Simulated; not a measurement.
# CH4, CAM-B3LYP: a self-consistent calculation at fixed positions

Program: an electronic-structure code (development build), plane waves with its own PAW datasets. The system is an isolated atom, molecule or cluster in a periodic box.

## Input

Lengths are in Å, energies in eV and positions fractional. Keys for the starting density, mixing and convergence are left out.

```yaml
crystal:
  lattice:
    - [9.394318, 0.0, 0.0]
    - [0.0, 9.374903, 0.0]
    - [0.0, 0.0, 9.117776]
  atoms:
    - { symbol: C, position: [0.507256504, 0.492033503, 0.500402935] }
    - { symbol: H, position: [0.514747155, 0.408283015, 0.419796848] }
    - { symbol: H, position: [0.59256078, 0.47209293, 0.580203152] }
    - { symbol: H, position: [0.521274692, 0.591716985, 0.450552469] }
    - { symbol: H, position: [0.40743922, 0.48646447, 0.552979628] }
kpoints:
  mp_grid: { grid: [1, 1, 1], shift: [0, 0, 0] }
magnetization:
  spin_polarized: false
scf:
  occupations: { method: fermi_dirac, width: 0.0264 }
hamiltonian:
  pseudopotentials: { kind: paw }
  xc: cam_b3lyp
basis:
  ecutwfc: 420
```

## Result

- Free energy: -316.7663 eV per cell, -63.3533 eV per atom (its zero depends on the PAW datasets)
- Valence electrons: 8
- k-points at the start of the run: 1
- Spin: not polarised

Electrons near each atom are the smooth valence density's integral over a sphere (radii in Å: C 1.06, H 0.66). The spheres may overlap, only waves up to 11 Å⁻¹ are summed, and the values aren't ionic charges.

| Atom | Electrons |
|---|---|
| C 1 | 4.69 |
| H 2 | 0.89 |
| H 3 | 0.86 |
| H 4 | 0.93 |
| H 5 | 0.92 |

Long-wave Fourier components of the smooth valence density, as its integral over the cell times exp(-iG·r), in electrons:

| h k l | d, Å | Re | Im |
|---|---|---|---|
| 1 0 0 | 9.394 | -7.29 | 0.39 |
| 0 1 0 | 9.375 | -7.29 | -0.43 |
| 0 0 1 | 9.118 | -7.27 | 0.03 |
| 1 1 0 | 6.636 | 6.67 | 0.05 |
| 1 -1 0 | 6.636 | 6.61 | -0.71 |
| 1 0 1 | 6.543 | 6.63 | -0.25 |
| 1 0 -1 | 6.543 | 6.64 | -0.39 |
| 0 1 1 | 6.536 | 6.65 | 0.23 |
| 0 1 -1 | 6.536 | 6.63 | 0.48 |
| 1 1 1 | 5.365 | -6.07 | 0.01 |
| 1 1 -1 | 5.365 | -6.09 | -0.08 |
| 1 -1 1 | 5.365 | -6.03 | 0.58 |
| 1 -1 -1 | 5.365 | -6.05 | 0.59 |
| 2 0 0 | 4.697 | 5.55 | -0.66 |

This state isn't known to be the ground state.
